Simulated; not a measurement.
# CSiOH3, r2SCAN: a self-consistent calculation at fixed positions

Program: an electronic-structure code (development build), plane waves with its own PAW datasets. The system is an isolated atom, molecule or cluster in a periodic box.

## Input

Lengths are in Å, energies in eV and positions fractional. Keys for the starting density, mixing and convergence are left out.

```yaml
crystal:
  lattice:
    - [11.848986, 0.0, 0.0]
    - [0.0, 11.386771, 0.0]
    - [0.0, 0.0, 12.575389]
  atoms:
    - { symbol: C, position: [0.481626846, 0.53408329, 0.458387454] }
    - { symbol: Si, position: [0.504394005, 0.401160116, 0.542474352], spin: 1.0 }
    - { symbol: O, position: [0.600556542, 0.40446296, 0.624939298] }
    - { symbol: H, position: [0.544088333, 0.598839884, 0.474452154] }
    - { symbol: H, position: [0.488014791, 0.509357825, 0.375060702] }
    - { symbol: H, position: [0.399443458, 0.570579215, 0.472984355] }
kpoints:
  mp_grid: { grid: [1, 1, 1], shift: [0.0, 0.0, 0.0] }
magnetization:
  spin_polarized: true
scf:
  occupations: { method: cold, width: 0.0148 }
hamiltonian:
  pseudopotentials: { kind: paw }
  xc: r2scan
basis:
  ecutwfc: 500
```

## Result

- Free energy: -1505.3719 eV per cell, -250.8953 eV per atom (its zero depends on the PAW datasets)
- Energy extrapolated to zero smearing: -1505.3719 eV per cell
- Valence electrons: 17
- k-points at the start of the run: 1
- Spin: collinear
- Total spin moment of the cell: about 1.0 μB

Electrons near each atom are the smooth valence density's integral over a sphere (radii in Å: C 1.06, Si 1.40, O 0.95, H 0.66). The spheres may overlap, only waves up to 11 Å⁻¹ are summed, and the values aren't ionic charges. The spin moments are the program's own, from other spheres that don't overlap.

| Atom | Electrons | Spin moment, μB |
|---|---|---|
| C 1 | 4.57 | 0.04 |
| Si 2 | 4.59 | 0.05 |
| O 3 | 5.70 | 0.17 |
| H 4 | 0.89 | 0.01 |
| H 5 | 0.87 | 0.00 |
| H 6 | 0.88 | 0.00 |

Long-wave Fourier components of the smooth valence density, as its integral over the cell times exp(-iG·r), in electrons:

| h k l | d, Å | Re | Im |
|---|---|---|---|
| 0 0 1 | 12.575 | -14.0 | 3.38 |
| 1 0 0 | 11.849 | -14.9 | 2.98 |
| 0 1 0 | 11.387 | -14.2 | -3.69 |
| 1 0 1 | 8.624 | 9.53 | -4.33 |
| 1 0 -1 | 8.624 | 15.2 | 0.58 |
| 0 1 1 | 8.441 | 15.1 | 0.11 |
| 0 1 -1 | 8.441 | 8.38 | 4.88 |
| 1 1 0 | 8.210 | 14.7 | 0.63 |
| 1 -1 0 | 8.210 | 10.2 | -5.20 |
| 1 1 1 | 6.875 | -12.5 | 2.51 |
| 1 1 -1 | 6.875 | -11.6 | -3.62 |
| 1 -1 1 | 6.875 | -3.72 | 3.63 |
| 1 -1 -1 | 6.875 | -13.9 | 3.11 |
| 0 0 2 | 6.288 | 7.10 | -4.04 |

This state isn't known to be the ground state.
